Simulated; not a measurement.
# SeCl6Si2, r2SCAN: a self-consistent calculation at fixed positions

Program: an electronic-structure code (development build), plane waves with its own PAW datasets. The cell is disordered. It was generated, and needn't be a real material.

## Input

Lengths are in Å, energies in eV and positions fractional. Keys for the starting density, mixing and convergence are left out.

```yaml
crystal:
  lattice:
    - [6.598247, -0.415499, 1.146586]
    - [1.067455, 5.845257, 0.487979]
    - [-0.245391, -0.334662, 5.328766]
  atoms:
    - { symbol: Se, position: [0.378626, 0.541753, 0.092036] }
    - { symbol: Cl, position: [0.893866, 0.962642, 0.373662] }
    - { symbol: Cl, position: [0.412833, 0.037047, 0.985743] }
    - { symbol: Cl, position: [0.998119, 0.563236, 0.701138] }
    - { symbol: Cl, position: [0.671762, 0.307633, 0.689957] }
    - { symbol: Cl, position: [0.014991, 0.012151, 0.854798] }
    - { symbol: Cl, position: [0.394241, 0.73053, 0.58882] }
    - { symbol: Si, position: [0.839205, 0.51046, 0.226761] }
    - { symbol: Si, position: [0.307548, 0.204831, 0.500962] }
kpoints:
  mp_grid: { grid: [3, 3, 4], shift: [0.0, 0.5, 0.5] }
magnetization:
  spin_polarized: false
scf:
  occupations: { method: fermi_dirac, width: 0.043 }
  lower_state_search: "off"
hamiltonian:
  pseudopotentials: { kind: paw }
  xc: r2scan
basis:
  ecutwfc: 500
```

## Result

- Free energy: -13253.6790 eV per cell, -1472.6310 eV per atom (its zero depends on the PAW datasets)
- Energy extrapolated to zero smearing: -13253.6625 eV per cell
- Valence electrons: 66
- k-points at the start of the run: 18
- Spin: not polarised

Electrons near each atom are the smooth valence density's integral over a sphere (radii in Å: Se 1.40, Cl 1.28, Si 1.40). The spheres may overlap, only waves up to 11 Å⁻¹ are summed, and the values aren't ionic charges.

| Atom | Electrons |
|---|---|
| Se 1 | 14.52 |
| Cl 2 | 6.04 |
| Cl 3 | 6.08 |
| Cl 4 | 6.13 |
| Cl 5 | 6.09 |
| Cl 6 | 6.05 |
| Cl 7 | 6.08 |
| Si 8 | 2.33 |
| Si 9 | 2.42 |

Long-wave Fourier components of the smooth valence density, as its integral over the cell times exp(-iG·r), in electrons:

| h k l | d, Å | Re | Im |
|---|---|---|---|
| 1 0 0 | 6.598 | -5.90 | -8.55 |
| 0 1 0 | 5.912 | -6.44 | 3.53 |
| 0 0 1 | 5.300 | 6.09 | 4.66 |
| 1 1 0 | 4.715 | 15.9 | 5.46 |
| 1 0 1 | 4.419 | -11.4 | -4.12 |
| 1 -1 0 | 4.146 | 2.81 | 5.38 |
| 0 1 -1 | 3.956 | -6.97 | -3.77 |
| 0 1 1 | 3.937 | -1.20 | 2.29 |
| 1 0 -1 | 3.895 | -4.78 | -14.6 |
| 1 1 1 | 3.688 | 8.54 | 0.11 |
| 1 -1 1 | 3.408 | 13.4 | -6.14 |
| 1 1 -1 | 3.378 | -1.02 | 4.55 |
| 2 0 0 | 3.299 | 8.47 | 20.0 |
| 1 -1 -1 | 3.140 | -3.21 | 12.5 |

This state isn't known to be the ground state.
